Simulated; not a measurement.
# YSbO6Ba2, a composed functional: a self-consistent calculation at fixed positions

Program: an electronic-structure code (development build), plane waves with its own PAW datasets. The cell is a known structure type with other elements put in, at an estimated volume. It was generated, and needn't be a real material.

## Input

Lengths are in Å, energies in eV and positions fractional. Keys for the starting density, mixing and convergence are left out.

```yaml
crystal:
  lattice:
    - [0.0, 4.276432, 4.276432]
    - [4.276432, 0.0, 4.276432]
    - [4.276432, 4.276432, 0.0]
  atoms:
    - { symbol: "Y", position: [0.5, 0.5, 0.5] }
    - { symbol: Sb, position: [0.0, 0.0, 0.0] }
    - { symbol: O, position: [0.765, 0.235, 0.235] }
    - { symbol: O, position: [0.235, 0.765, 0.235] }
    - { symbol: O, position: [0.235, 0.765, 0.765] }
    - { symbol: O, position: [0.765, 0.235, 0.765] }
    - { symbol: O, position: [0.235, 0.235, 0.765] }
    - { symbol: O, position: [0.765, 0.765, 0.235] }
    - { symbol: Ba, position: [0.25, 0.25, 0.25] }
    - { symbol: Ba, position: [0.75, 0.75, 0.75] }
kpoints:
  mp_grid: { grid: [4, 4, 4], shift: [0.0, 0.0, 0.0] }
magnetization:
  spin_polarized: false
scf:
  occupations: { method: gaussian, width: 0.0694 }
  lower_state_search: "off"
hamiltonian:
  pseudopotentials: { kind: paw }
  xc: { exchange: slater, correlation: none }
basis:
  ecutwfc: 420
```

## Result

- Free energy: -24366.6989 eV per cell, -2436.6699 eV per atom (its zero depends on the PAW datasets)
- Energy extrapolated to zero smearing: -24366.6989 eV per cell
- Valence electrons: 82
- k-points at the start of the run: 8
- Spin: not polarised

Electrons near each atom are the smooth valence density's integral over a sphere (radii in Å: Y 1.40, Sb 1.40, O 0.95, Ba 1.40). The spheres may overlap, only waves up to 11 Å⁻¹ are summed, and the values aren't ionic charges.

| Atom | Electrons |
|---|---|
| Y 1 | 9.06 |
| Sb 2 | 13.86 |
| O 3 | 5.63 |
| O 4 | 5.63 |
| O 5 | 5.63 |
| O 6 | 5.63 |
| O 7 | 5.63 |
| O 8 | 5.63 |
| Ba 9 | 7.31 |
| Ba 10 | 7.31 |

Long-wave Fourier components of the smooth valence density, as its integral over the cell times exp(-iG·r), in electrons:

| h k l | d, Å | Re | Im |
|---|---|---|---|
| 0 0 1 | 4.938 | 6.89 | 0.00 |
| 0 1 0 | 4.938 | 6.89 | 0.00 |
| 1 0 0 | 4.938 | 6.89 | 0.00 |
| 1 1 1 | 4.938 | 6.89 | 0.00 |
| 0 1 1 | 4.276 | 17.7 | 0.00 |
| 1 0 1 | 4.276 | 17.7 | 0.00 |
| 1 1 0 | 4.276 | 17.7 | 0.00 |
| 0 1 -1 | 3.024 | 12.1 | 0.00 |
| 1 0 -1 | 3.024 | 12.1 | 0.00 |
| 1 1 2 | 3.024 | 12.1 | 0.00 |
| 1 -1 0 | 3.024 | 12.1 | 0.00 |
| 1 2 1 | 3.024 | 12.1 | 0.00 |
| 2 1 1 | 3.024 | 12.1 | 0.00 |
| 0 1 2 | 2.579 | 2.58 | 0.00 |

This state isn't known to be the ground state.
